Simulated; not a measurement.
# Y2Ga2H2Tb2, r2SCAN: a self-consistent calculation at fixed positions

Program: an electronic-structure code (development build), plane waves with its own PAW datasets. The cell is a known structure type with other elements put in, at an estimated volume. It was generated, and needn't be a real material.

## Input

Lengths are in Å, energies in eV and positions fractional. Keys for the starting density, mixing and convergence are left out.

```yaml
crystal:
  lattice:
    - [0.0, 7.53257202, 0.0]
    - [4.3489323, 0.0, 0.0]
    - [0.0, 0.0, 5.19460855]
  atoms:
    - { symbol: "Y", position: [0.0, 0.0, 0.0], spin: 0.0 }
    - { symbol: "Y", position: [0.5, 0.5, 0.0], spin: 0.0 }
    - { symbol: Ga, position: [0.16665, 0.50005, 0.5494], spin: 0.0 }
    - { symbol: Ga, position: [0.66665, 5.0e-05, 0.5494], spin: 0.0 }
    - { symbol: H, position: [0.16665, 0.50005, 0.9031], spin: 0.0 }
    - { symbol: H, position: [0.66665, 5.0e-05, 0.9031], spin: 0.0 }
    - { symbol: Tb, position: [0.33335, 0.99995, 0.4444], spin: 6.0 }
    - { symbol: Tb, position: [0.83335, 0.49995, 0.4444], spin: -6.0 }
kpoints:
  mp_grid: { grid: [3, 4, 4], shift: [0.0, 0.5, 0.5] }
magnetization:
  spin_polarized: true
scf:
  occupations: { method: fermi_dirac, width: 0.0244 }
hamiltonian:
  pseudopotentials: { kind: paw }
  xc: r2scan
basis:
  ecutwfc: 500
```

## Result

- Free energy: -35243.6332 eV per cell, -4405.4542 eV per atom (its zero depends on the PAW datasets)
- Energy extrapolated to zero smearing: -35243.6271 eV per cell
- Valence electrons: 88
- k-points at the start of the run: 24
- Spin: collinear
- Total spin moment of the cell: about 0.0 μB

Electrons near each atom are the smooth valence density's integral over a sphere (radii in Å: Y 1.40, Ga 1.40, H 0.66, Tb 1.40). The spheres may overlap, only waves up to 11 Å⁻¹ are summed, and the values aren't ionic charges. The spin moments are the program's own, from other spheres that don't overlap.

| Atom | Electrons | Spin moment, μB |
|---|---|---|
| Y 1 | 8.71 | -0.04 |
| Y 2 | 8.71 | 0.04 |
| Ga 3 | 12.41 | 0.00 |
| Ga 4 | 12.41 | 0.00 |
| H 5 | 0.60 | 0.00 |
| H 6 | 0.60 | 0.00 |
| Tb 7 | 17.00 | 6.15 |
| Tb 8 | 17.00 | -6.15 |

Long-wave Fourier components of the smooth valence density, as its integral over the cell times exp(-iG·r), in electrons:

| h k l | d, Å | Re | Im |
|---|---|---|---|
| 0 0 1 | 5.195 | -33.3 | -2.66 |
| 2 0 0 | 3.766 | -11.4 | 4.17 |
| 1 1 0 | 3.766 | -11.4 | -4.12 |
| 1 -1 0 | 3.766 | -11.4 | -4.12 |
| 2 0 1 | 3.049 | 41.9 | -3.81 |
| 2 0 -1 | 3.049 | 17.1 | -5.48 |
| 1 1 1 | 3.049 | 17.1 | 5.49 |
| 1 1 -1 | 3.049 | 41.8 | 3.80 |
| 1 -1 1 | 3.049 | 17.1 | 5.48 |
| 1 -1 -1 | 3.049 | 41.8 | 3.80 |
| 0 0 2 | 2.597 | 38.9 | 4.65 |
| 3 1 0 | 2.175 | 39.3 | 0.00 |
| 3 -1 0 | 2.175 | 39.3 | 0.00 |
| 0 2 0 | 2.175 | 39.3 | 0.00 |

This state isn't known to be the ground state. An open f shell has many self-consistent states, and a run often ends in a higher one.
